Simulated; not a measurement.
# Pt12Hf4, a composed functional: a self-consistent calculation at fixed positions

Program: an electronic-structure code (development build), plane waves with its own PAW datasets. The cell is strained, with displaced atoms. It was generated, and needn't be a real material.

## Input

Lengths are in Å, energies in eV and positions fractional. Keys for the starting density, mixing and convergence are left out.

```yaml
crystal:
  lattice:
    - [5.478125, -0.015028, -0.034872]
    - [-2.752077, 4.714521, -0.030498]
    - [-0.056973, -0.090428, 8.957949]
  atoms:
    - { symbol: Pt, position: [0.558998, 0.023342, 0.023784] }
    - { symbol: Pt, position: [0.481801, 0.503821, 0.501204] }
    - { symbol: Pt, position: [0.945644, 0.464454, 0.993435] }
    - { symbol: Pt, position: [0.48215, 0.948014, 0.476099] }
    - { symbol: Pt, position: [0.537334, 0.501089, 0.003862] }
    - { symbol: Pt, position: [0.013895, 0.512953, 0.492822] }
    - { symbol: Hf, position: [0.357093, 0.634973, 0.242423] }
    - { symbol: Hf, position: [0.701084, 0.293142, 0.758622] }
    - { symbol: Hf, position: [0.964018, 0.963276, 0.96392] }
    - { symbol: Hf, position: [0.003067, 0.005886, 0.517524] }
    - { symbol: Pt, position: [0.81864, 0.650027, 0.247856] }
    - { symbol: Pt, position: [0.131373, 0.79949, 0.76291] }
    - { symbol: Pt, position: [0.316664, 0.134092, 0.219698] }
    - { symbol: Pt, position: [0.154206, 0.341656, 0.752423] }
    - { symbol: Pt, position: [0.860991, 0.191957, 0.222292] }
    - { symbol: Pt, position: [0.669298, 0.840245, 0.737395] }
kpoints:
  mp_grid: { grid: [4, 4, 2], shift: [0.5, 0.0, 0.0] }
magnetization:
  spin_polarized: false
scf:
  occupations: { method: fermi_dirac }
  lower_state_search: "off"
hamiltonian:
  pseudopotentials: { kind: paw }
  xc: { exchange: r2scan, correlation: pbe }
basis:
  ecutwfc: 500
```

## Result

- Free energy: -213347.0731 eV per cell, -13334.1921 eV per atom (its zero depends on the PAW datasets)
- Energy extrapolated to zero smearing: -213347.0235 eV per cell
- Valence electrons: 320
- k-points at the start of the run: 16
- Spin: not polarised

Electrons near each atom are the smooth valence density's integral over a sphere (radii in Å: Pt 1.40, Hf 1.40). The spheres may overlap, only waves up to 11 Å⁻¹ are summed, and the values aren't ionic charges.

| Atom | Electrons |
|---|---|
| Pt 1 | 18.05 |
| Pt 2 | 17.51 |
| Pt 3 | 18.07 |
| Pt 4 | 17.50 |
| Pt 5 | 17.73 |
| Pt 6 | 17.46 |
| Hf 7 | 24.60 |
| Hf 8 | 24.78 |
| Hf 9 | 24.87 |
| Hf 10 | 24.34 |
| Pt 11 | 17.48 |
| Pt 12 | 17.60 |
| Pt 13 | 17.47 |
| Pt 14 | 17.64 |
| Pt 15 | 17.75 |
| Pt 16 | 17.71 |

Long-wave Fourier components of the smooth valence density, as its integral over the cell times exp(-iG·r), in electrons:

| h k l | d, Å | Re | Im |
|---|---|---|---|
| 0 0 1 | 8.956 | 8.67 | 3.24 |
| 1 -1 0 | 4.746 | 4.05 | 13.6 |
| 1 0 0 | 4.723 | 14.9 | 18.3 |
| 0 1 0 | 4.706 | 3.77 | 1.73 |
| 0 0 2 | 4.478 | -1.56 | -3.38 |
| 1 0 -1 | 4.215 | 17.2 | 0.79 |
| 0 1 -1 | 4.201 | -9.16 | -19.4 |
| 1 -1 -1 | 4.195 | -9.75 | -5.16 |
| 1 -1 1 | 4.192 | 4.74 | -12.5 |
| 1 0 1 | 4.141 | -16.1 | 38.9 |
| 0 1 1 | 4.132 | 11.5 | 0.01 |
| 1 0 -2 | 3.284 | 13.4 | -1.95 |
| 0 1 -2 | 3.278 | 25.4 | 7.50 |
| 1 -1 -2 | 3.259 | 16.4 | -3.77 |

This state isn't known to be the ground state.
